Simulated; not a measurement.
# Ca3In2Cl2O5, r2SCAN: a self-consistent calculation at fixed positions

Program: an electronic-structure code (development build), plane waves with its own PAW datasets. The cell is a known structure type with other elements put in, at an estimated volume, with no exact symmetry. It was generated, and needn't be a real material.

## Input

Lengths are in Å, energies in eV and positions fractional. Keys for the starting density, mixing and convergence are left out.

```yaml
crystal:
  lattice:
    - [0.00170036, 3.99036739, 0.00146171]
    - [3.99355929, 0.00170036, 0.00078455]
    - [1.99532291, 1.99173227, -11.7578296]
  atoms:
    - { symbol: Ca, position: [0.480254, 0.519867, 0.008633] }
    - { symbol: Ca, position: [0.345703, 0.375581, 0.331458] }
    - { symbol: Ca, position: [0.690815, 0.650614, 0.651534] }
    - { symbol: In, position: [0.056341, 0.063081, 0.840006] }
    - { symbol: In, position: [0.908712, 0.938271, 0.150592] }
    - { symbol: Cl, position: [0.162555, 0.243008, 0.609632] }
    - { symbol: Cl, position: [0.810634, 0.819691, 0.396165] }
    - { symbol: O, position: [0.565541, 0.076926, 0.826388] }
    - { symbol: O, position: [0.039745, 0.566702, 0.79672] }
    - { symbol: O, position: [0.376753, 0.891956, 0.181682] }
    - { symbol: O, position: [0.946118, 0.379123, 0.196923] }
    - { symbol: O, position: [0.044674, 0.040977, 0.990656] }
kpoints:
  mp_grid: { grid: [5, 5, 2], shift: [0.0, 0.0, 0.5] }
magnetization:
  spin_polarized: false
scf:
  occupations: { method: fermi_dirac }
  lower_state_search: "off"
hamiltonian:
  pseudopotentials: { kind: paw }
  xc: r2scan
basis:
  ecutwfc: 500
```

## Result

- Free energy: -21710.3957 eV per cell, -1809.1996 eV per atom (its zero depends on the PAW datasets)
- Energy extrapolated to zero smearing: -21710.3957 eV per cell
- Valence electrons: 100
- k-points at the start of the run: 25
- Spin: not polarised

Electrons near each atom are the smooth valence density's integral over a sphere (radii in Å: Ca 1.40, In 1.40, Cl 1.28, O 0.95). The spheres may overlap, only waves up to 11 Å⁻¹ are summed, and the values aren't ionic charges.

| Atom | Electrons |
|---|---|
| Ca 1 | 8.26 |
| Ca 2 | 8.37 |
| Ca 3 | 8.42 |
| In 4 | 12.54 |
| In 5 | 12.33 |
| Cl 6 | 6.34 |
| Cl 7 | 6.30 |
| O 8 | 5.76 |
| O 9 | 5.75 |
| O 10 | 5.77 |
| O 11 | 5.75 |
| O 12 | 5.92 |

Long-wave Fourier components of the smooth valence density, as its integral over the cell times exp(-iG·r), in electrons:

| h k l | d, Å | Re | Im |
|---|---|---|---|
| 0 0 1 | 11.759 | 17.6 | -0.09 |
| 0 0 2 | 5.880 | -15.1 | -1.48 |
| 0 1 0 | 3.938 | 8.75 | -0.86 |
| 0 1 1 | 3.937 | 14.5 | -1.10 |
| 1 0 0 | 3.935 | 14.0 | -0.54 |
| 1 0 1 | 3.934 | 6.27 | 0.08 |
| 0 0 3 | 3.920 | -7.58 | 0.44 |
| 0 1 -1 | 3.559 | 9.22 | -1.45 |
| 0 1 2 | 3.558 | 6.47 | 3.55 |
| 1 0 -1 | 3.557 | 6.93 | -5.28 |
| 1 0 2 | 3.555 | 0.68 | -1.60 |
| 0 1 -2 | 3.045 | -8.75 | -1.40 |
| 1 0 -2 | 3.044 | -12.3 | 0.65 |
| 0 1 3 | 3.044 | -14.2 | -0.39 |

This state isn't known to be the ground state.
